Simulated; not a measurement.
# Be16B8, a composed functional: a self-consistent calculation at fixed positions

Program: an electronic-structure code (development build), plane waves with its own PAW datasets. The cell is a crystal's, with a point defect. It was generated, and needn't be a real material.

## Input

Lengths are in Å, energies in eV and positions fractional. Keys for the starting density, mixing and convergence are left out.

```yaml
crystal:
  lattice:
    - [-0.00314, 4.746931, 4.680698]
    - [6.901501, -0.001496, 2.337135]
    - [4.607062, 0.008616, -4.692454]
  atoms:
    - { symbol: Be, position: [0.249128, 0.123582, 0.062004] }
    - { symbol: Be, position: [0.744859, 0.133539, 0.051255] }
    - { symbol: Be, position: [0.254318, 0.126166, 0.572526] }
    - { symbol: Be, position: [0.261752, 0.620117, 0.309067] }
    - { symbol: Be, position: [0.731741, 0.134111, 0.549584] }
    - { symbol: Be, position: [0.734959, 0.642302, 0.297477] }
    - { symbol: Be, position: [0.25361, 0.631317, 0.811779] }
    - { symbol: B, position: [0.745515, 0.624844, 0.803855] }
    - { symbol: Be, position: [0.761642, 0.375022, 0.203831] }
    - { symbol: Be, position: [0.244027, 0.387636, 0.175626] }
    - { symbol: Be, position: [0.746315, 0.370572, 0.679705] }
    - { symbol: Be, position: [0.750078, 0.876783, 0.439517] }
    - { symbol: Be, position: [0.24295, 0.38227, 0.68033] }
    - { symbol: Be, position: [0.255335, 0.872171, 0.43284] }
    - { symbol: Be, position: [0.761219, 0.868825, 0.940597] }
    - { symbol: Be, position: [0.252131, 0.880291, 0.939649] }
    - { symbol: B, position: [0.001248, 0.002469, 0.001543] }
    - { symbol: B, position: [0.50312, 0.983169, 0.012941] }
    - { symbol: B, position: [0.0014, 0.000335, 0.486272] }
    - { symbol: B, position: [0.005944, 0.49117, 0.251728] }
    - { symbol: B, position: [0.496595, 0.998657, 0.499304] }
    - { symbol: B, position: [0.501019, 0.490775, 0.250678] }
    - { symbol: Be, position: [0.004865, 0.504791, 0.754206] }
    - { symbol: B, position: [0.506277, 0.496274, 0.754949] }
kpoints:
  mp_grid: { grid: [4, 4, 4], shift: [0.5, 0.0, 0.5] }
magnetization:
  spin_polarized: false
scf:
  occupations: { method: fermi_dirac }
  lower_state_search: "off"
hamiltonian:
  pseudopotentials: { kind: paw }
  xc: { exchange: slater, correlation: pbe }
basis:
  ecutwfc: 420
```

## Result

- Free energy: -2525.0102 eV per cell, -105.2088 eV per atom (its zero depends on the PAW datasets)
- Energy extrapolated to zero smearing: -2524.9078 eV per cell
- Valence electrons: 56
- k-points at the start of the run: 32
- Spin: not polarised

Electrons near each atom are the smooth valence density's integral over a sphere (radii in Å: Be 1.31, B 1.15). The spheres may overlap, only waves up to 11 Å⁻¹ are summed, and the values aren't ionic charges.

| Atom | Electrons |
|---|---|
| Be 1 | 2.40 |
| Be 2 | 2.39 |
| Be 3 | 2.40 |
| Be 4 | 2.40 |
| Be 5 | 2.41 |
| Be 6 | 2.43 |
| Be 7 | 2.39 |
| B 8 | 2.63 |
| Be 9 | 2.41 |
| Be 10 | 2.43 |
| Be 11 | 2.38 |
| Be 12 | 2.38 |
| Be 13 | 2.26 |
| Be 14 | 2.44 |
| Be 15 | 2.32 |
| Be 16 | 2.41 |
| B 17 | 2.95 |
| B 18 | 2.98 |
| B 19 | 2.87 |
| B 20 | 2.93 |
| B 21 | 2.92 |
| B 22 | 3.02 |
| Be 23 | 2.65 |
| B 24 | 2.92 |

Long-wave Fourier components of the smooth valence density, as its integral over the cell times exp(-iG·r), in electrons:

| h k l | d, Å | Re | Im |
|---|---|---|---|
| 1 0 -1 | 5.649 | 1.13 | 1.06 |
| 0 1 1 | 5.581 | -0.87 | 0.58 |
| 0 1 0 | 5.405 | 0.22 | 0.69 |
| 1 1 0 | 5.396 | 0.41 | -0.95 |
| 1 0 0 | 4.754 | -1.27 | 0.79 |
| 0 0 1 | 4.334 | 0.36 | -0.61 |
| 1 -1 -1 | 4.290 | -0.59 | -1.31 |
| 1 1 -1 | 3.609 | -0.68 | -0.63 |
| 0 2 1 | 3.548 | 1.43 | -1.30 |
| 1 -1 -2 | 3.288 | -1.62 | -0.11 |
| 1 2 0 | 3.281 | -0.07 | -0.86 |
| 2 0 -1 | 3.196 | -0.33 | 1.80 |
| 1 1 1 | 3.188 | 0.30 | -0.11 |
| 2 1 -1 | 3.174 | 0.09 | -0.98 |

This state isn't known to be the ground state.
